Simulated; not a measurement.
# Si17C18, PBE: a self-consistent calculation at fixed positions

Program: an electronic-structure code (development build), plane waves with its own PAW datasets. The cell is a crystal's, with a point defect. It was generated, and needn't be a real material.

## Input

Lengths are in Å, energies in eV and positions fractional. Keys for the starting density, mixing and convergence are left out.

```yaml
crystal:
  lattice:
    - [9.22701707, 0.0, 0.0]
    - [-4.61350853, 7.99083118, 0.0]
    - [0.0, 0.0, 4.96721086]
  atoms:
    - { symbol: Si, position: [0.111111111, 0.222222222, 0.0] }
    - { symbol: Si, position: [0.111111111, 0.555555556, 0.0] }
    - { symbol: Si, position: [0.444444444, 0.888888889, 0.0] }
    - { symbol: Si, position: [0.444444444, 0.222222222, 0.0] }
    - { symbol: Si, position: [0.444444444, 0.555555556, 0.0] }
    - { symbol: Si, position: [0.777777778, 0.888888889, 0.0] }
    - { symbol: Si, position: [0.777777778, 0.222222222, 0.0] }
    - { symbol: Si, position: [0.777777778, 0.555555556, 0.0] }
    - { symbol: Si, position: [0.222222222, 0.777777778, 0.5] }
    - { symbol: Si, position: [0.222222222, 0.111111111, 0.5] }
    - { symbol: Si, position: [0.222222222, 0.444444444, 0.5] }
    - { symbol: Si, position: [0.555555556, 0.777777778, 0.5] }
    - { symbol: Si, position: [0.555555556, 0.111111111, 0.5] }
    - { symbol: Si, position: [0.555555556, 0.444444444, 0.5] }
    - { symbol: Si, position: [0.888888889, 0.777777778, 0.5] }
    - { symbol: Si, position: [0.888888889, 0.111111111, 0.5] }
    - { symbol: Si, position: [0.888888889, 0.444444444, 0.5] }
    - { symbol: C, position: [0.111111111, 0.888888889, 0.386098491], spin: 0.25 }
    - { symbol: C, position: [0.111111111, 0.222222222, 0.379] }
    - { symbol: C, position: [0.111111111, 0.555555556, 0.379] }
    - { symbol: C, position: [0.444444444, 0.888888889, 0.379] }
    - { symbol: C, position: [0.444444444, 0.222222222, 0.379] }
    - { symbol: C, position: [0.444444444, 0.555555556, 0.379] }
    - { symbol: C, position: [0.777777778, 0.888888889, 0.379] }
    - { symbol: C, position: [0.777777778, 0.222222222, 0.379] }
    - { symbol: C, position: [0.777777778, 0.555555556, 0.379] }
    - { symbol: C, position: [0.224312022, 0.775687978, 0.876724208], spin: 0.25 }
    - { symbol: C, position: [0.224312022, 0.115290711, 0.876724208], spin: 0.25 }
    - { symbol: C, position: [0.222222222, 0.444444444, 0.879] }
    - { symbol: C, position: [0.555555556, 0.777777778, 0.879] }
    - { symbol: C, position: [0.555555556, 0.111111111, 0.879] }
    - { symbol: C, position: [0.555555556, 0.444444444, 0.879] }
    - { symbol: C, position: [0.884709289, 0.775687978, 0.876724208], spin: 0.25 }
    - { symbol: C, position: [0.888888889, 0.111111111, 0.879] }
    - { symbol: C, position: [0.888888889, 0.444444444, 0.879] }
kpoints:
  mp_grid: { grid: [3, 3, 4], shift: [0.0, 0.0, 0.5] }
magnetization:
  spin_polarized: true
scf:
  occupations: { method: fermi_dirac }
hamiltonian:
  pseudopotentials: { kind: paw }
  xc: pbe
basis:
  ecutwfc: 420
total_charge: -3
```

## Result

- Free energy: -15293.8790 eV per cell, -436.9680 eV per atom (its zero depends on the PAW datasets)
- Energy extrapolated to zero smearing: -15293.8108 eV per cell
- Valence electrons: 143
- k-points at the start of the run: 8
- Spin: collinear
- Total spin moment of the cell: about 0.6 μB

Electrons near each atom are the smooth valence density's integral over a sphere (radii in Å: Si 1.40, C 1.06). The spheres may overlap, only waves up to 11 Å⁻¹ are summed, and the values aren't ionic charges. The spin moments are the program's own, from other spheres that don't overlap.

| Atom | Electrons | Spin moment, μB |
|---|---|---|
| Si 1 | 4.69 | 0.00 |
| Si 2 | 4.69 | 0.00 |
| Si 3 | 4.69 | 0.00 |
| Si 4 | 4.69 | 0.00 |
| Si 5 | 4.66 | 0.00 |
| Si 6 | 4.69 | 0.00 |
| Si 7 | 4.69 | 0.00 |
| Si 8 | 4.69 | 0.00 |
| Si 9 | 4.68 | 0.00 |
| Si 10 | 4.68 | 0.00 |
| Si 11 | 4.67 | 0.00 |
| Si 12 | 4.67 | 0.00 |
| Si 13 | 4.66 | 0.00 |
| Si 14 | 4.67 | 0.00 |
| Si 15 | 4.68 | 0.00 |
| Si 16 | 4.66 | 0.00 |
| Si 17 | 4.66 | 0.00 |
| C 18 | 4.06 | 0.14 |
| C 19 | 4.33 | 0.00 |
| C 20 | 4.33 | 0.00 |
| C 21 | 4.33 | 0.00 |
| C 22 | 4.33 | 0.00 |
| C 23 | 4.33 | 0.00 |
| C 24 | 4.33 | 0.00 |
| C 25 | 4.34 | 0.00 |
| C 26 | 4.33 | 0.00 |
| C 27 | 4.09 | 0.06 |
| C 28 | 4.09 | 0.06 |
| C 29 | 4.34 | 0.01 |
| C 30 | 4.34 | 0.01 |
| C 31 | 4.33 | 0.00 |
| C 32 | 4.34 | 0.01 |
| C 33 | 4.09 | 0.06 |
| C 34 | 4.33 | 0.00 |
| C 35 | 4.33 | 0.00 |

Long-wave Fourier components of the smooth valence density, as its integral over the cell times exp(-iG·r), in electrons:

| h k l | d, Å | Re | Im |
|---|---|---|---|
| 0 1 0 | 7.991 | -2.49 | -1.95 |
| 1 0 0 | 7.991 | -2.49 | 1.95 |
| 1 -1 0 | 7.991 | -0.45 | 3.13 |
| 0 0 1 | 4.967 | -2.27 | 0.46 |
| 1 1 0 | 4.614 | -2.39 | 0.00 |
| 1 -2 0 | 4.614 | 1.19 | 2.07 |
| 2 -1 0 | 4.614 | 1.19 | 2.07 |
| 0 1 1 | 4.219 | -1.82 | -1.31 |
| 0 1 -1 | 4.219 | -1.52 | -1.33 |
| 1 0 1 | 4.219 | -1.52 | 1.33 |
| 1 0 -1 | 4.219 | -1.82 | 1.31 |
| 1 -1 1 | 4.219 | -0.23 | 2.23 |
| 1 -1 -1 | 4.219 | -0.39 | 1.98 |
| 0 2 0 | 3.995 | -0.78 | -1.84 |

This state isn't known to be the ground state.
